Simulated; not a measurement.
# Pd4Al2Ca4Au, r2SCAN: a self-consistent calculation at fixed positions

Program: an electronic-structure code (development build), plane waves with its own PAW datasets. The cell is a crystal's, with a point defect. It was generated, and needn't be a real material.

## Input

Lengths are in Å, energies in eV and positions fractional. Keys for the starting density, mixing and convergence are left out.

```yaml
crystal:
  lattice:
    - [-0.001223, 6.002056, 0.005025]
    - [5.218208, -3.00209, -0.000851]
    - [1.748641, -0.006942, -7.887668]
  atoms:
    - { symbol: Pd, position: [0.282452, 0.259477, 0.020612] }
    - { symbol: Pd, position: [0.948088, 0.735317, 0.511717] }
    - { symbol: Pd, position: [0.770061, 0.780384, 0.999243] }
    - { symbol: Pd, position: [0.02247, 0.272769, 0.485629] }
    - { symbol: Al, position: [0.13735, 0.028405, 0.724577] }
    - { symbol: Al, position: [0.894005, 0.000738, 0.26611] }
    - { symbol: Ca, position: [0.47777, 0.683807, 0.670963] }
    - { symbol: Ca, position: [0.807268, 0.305132, 0.843288] }
    - { symbol: Ca, position: [0.511437, 0.300359, 0.352607] }
    - { symbol: Ca, position: [0.197961, 0.71419, 0.171632] }
    - { symbol: Au, position: [0.520804, 0.876456, 0.370579] }
kpoints:
  mp_grid: { grid: [4, 4, 3], shift: [0.0, 0.5, 0.0] }
magnetization:
  spin_polarized: false
scf:
  occupations: { method: gaussian, width: 0.016 }
  lower_state_search: "off"
hamiltonian:
  pseudopotentials: { kind: paw }
  xc: r2scan
basis:
  ecutwfc: 500
```

## Result

- Free energy: -49478.6372 eV per cell, -4498.0579 eV per atom (its zero depends on the PAW datasets)
- Energy extrapolated to zero smearing: -49478.6372 eV per cell
- Valence electrons: 137
- k-points at the start of the run: 24
- Spin: not polarised

Electrons near each atom are the smooth valence density's integral over a sphere (radii in Å: Pd 1.40, Al 1.40, Ca 1.40, Au 1.40). The spheres may overlap, only waves up to 11 Å⁻¹ are summed, and the values aren't ionic charges.

| Atom | Electrons |
|---|---|
| Pd 1 | 17.22 |
| Pd 2 | 17.34 |
| Pd 3 | 17.23 |
| Pd 4 | 17.33 |
| Al 5 | 2.00 |
| Al 6 | 2.87 |
| Ca 7 | 8.59 |
| Ca 8 | 8.33 |
| Ca 9 | 8.53 |
| Ca 10 | 8.60 |
| Au 11 | 18.34 |

Long-wave Fourier components of the smooth valence density, as its integral over the cell times exp(-iG·r), in electrons:

| h k l | d, Å | Re | Im |
|---|---|---|---|
| 0 0 1 | 7.888 | -13.2 | -15.0 |
| 1 -1 0 | 5.171 | 15.8 | 11.0 |
| 1 0 0 | 5.171 | 5.15 | 4.16 |
| 0 1 0 | 5.094 | 3.27 | 10.7 |
| 0 1 1 | 4.776 | 2.43 | -16.5 |
| 1 -1 -1 | 4.564 | 22.7 | -15.1 |
| 1 0 1 | 4.557 | -18.8 | 7.51 |
| 1 0 -1 | 4.125 | 0.35 | -12.9 |
| 1 -1 1 | 4.120 | 21.8 | -3.04 |
| 0 0 2 | 3.944 | 39.9 | 12.5 |
| 0 1 -1 | 3.912 | -5.40 | 2.08 |
| 0 1 2 | 3.507 | 12.6 | 6.30 |
| 1 -1 -2 | 3.319 | 36.0 | 9.44 |
| 1 0 2 | 3.314 | 10.5 | -7.83 |

This state isn't known to be the ground state.
